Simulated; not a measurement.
# SrO, r2SCAN: a self-consistent calculation at fixed positions

Program: an electronic-structure code (development build), plane waves with its own PAW datasets. The cell is a known structure type with other elements put in, at an estimated volume, with no exact symmetry. It was generated, and needn't be a real material.

## Input

Lengths are in Å, energies in eV and positions fractional. Keys for the starting density, mixing and convergence are left out.

```yaml
crystal:
  lattice:
    - [-0.00986511, 2.61011981, 2.59517222]
    - [2.6153788, -0.02495712, 2.61026423]
    - [2.63012281, 2.63995483, -0.03970113]
  atoms:
    - { symbol: Sr, position: [0.89684, 0.060171, 0.037707] }
    - { symbol: O, position: [0.522152, 0.418978, 0.460072] }
kpoints:
  mp_grid: { grid: [6, 6, 6], shift: [0.5, 0.0, 0.5] }
magnetization:
  spin_polarized: false
scf:
  occupations: { method: fermi_dirac }
  lower_state_search: "off"
hamiltonian:
  pseudopotentials: { kind: paw }
  xc: r2scan
basis:
  ecutwfc: 500
```

## Result

- Free energy: -4126.3802 eV per cell, -2063.1901 eV per atom (its zero depends on the PAW datasets)
- Energy extrapolated to zero smearing: -4126.3802 eV per cell
- Valence electrons: 16
- k-points at the start of the run: 108
- Spin: not polarised

Electrons near each atom are the smooth valence density's integral over a sphere (radii in Å: Sr 1.40, O 0.95). The spheres may overlap, only waves up to 11 Å⁻¹ are summed, and the values aren't ionic charges.

| Atom | Electrons |
|---|---|
| Sr 1 | 8.30 |
| O 2 | 5.70 |

Long-wave Fourier components of the smooth valence density, as its integral over the cell times exp(-iG·r), in electrons:

| h k l | d, Å | Re | Im |
|---|---|---|---|
| 0 0 1 | 3.068 | 0.12 | -2.28 |
| 0 1 0 | 3.046 | 0.36 | -4.03 |
| 1 0 0 | 3.022 | -0.82 | 3.49 |
| 1 1 1 | 3.007 | 0.93 | -2.52 |
| 1 0 1 | 2.637 | 7.85 | 2.06 |
| 0 1 1 | 2.628 | 6.29 | 0.69 |
| 1 1 0 | 2.622 | 7.73 | 2.58 |
| 0 1 -1 | 1.879 | 4.55 | 0.42 |
| 1 0 -1 | 1.865 | 3.68 | 0.41 |
| 1 1 2 | 1.863 | 3.55 | 1.70 |
| 1 -1 0 | 1.860 | 3.11 | -0.04 |
| 1 2 1 | 1.847 | 2.84 | 1.80 |
| 2 1 1 | 1.840 | 3.74 | 2.36 |
| 1 0 2 | 1.600 | -0.82 | -0.50 |

This state isn't known to be the ground state.
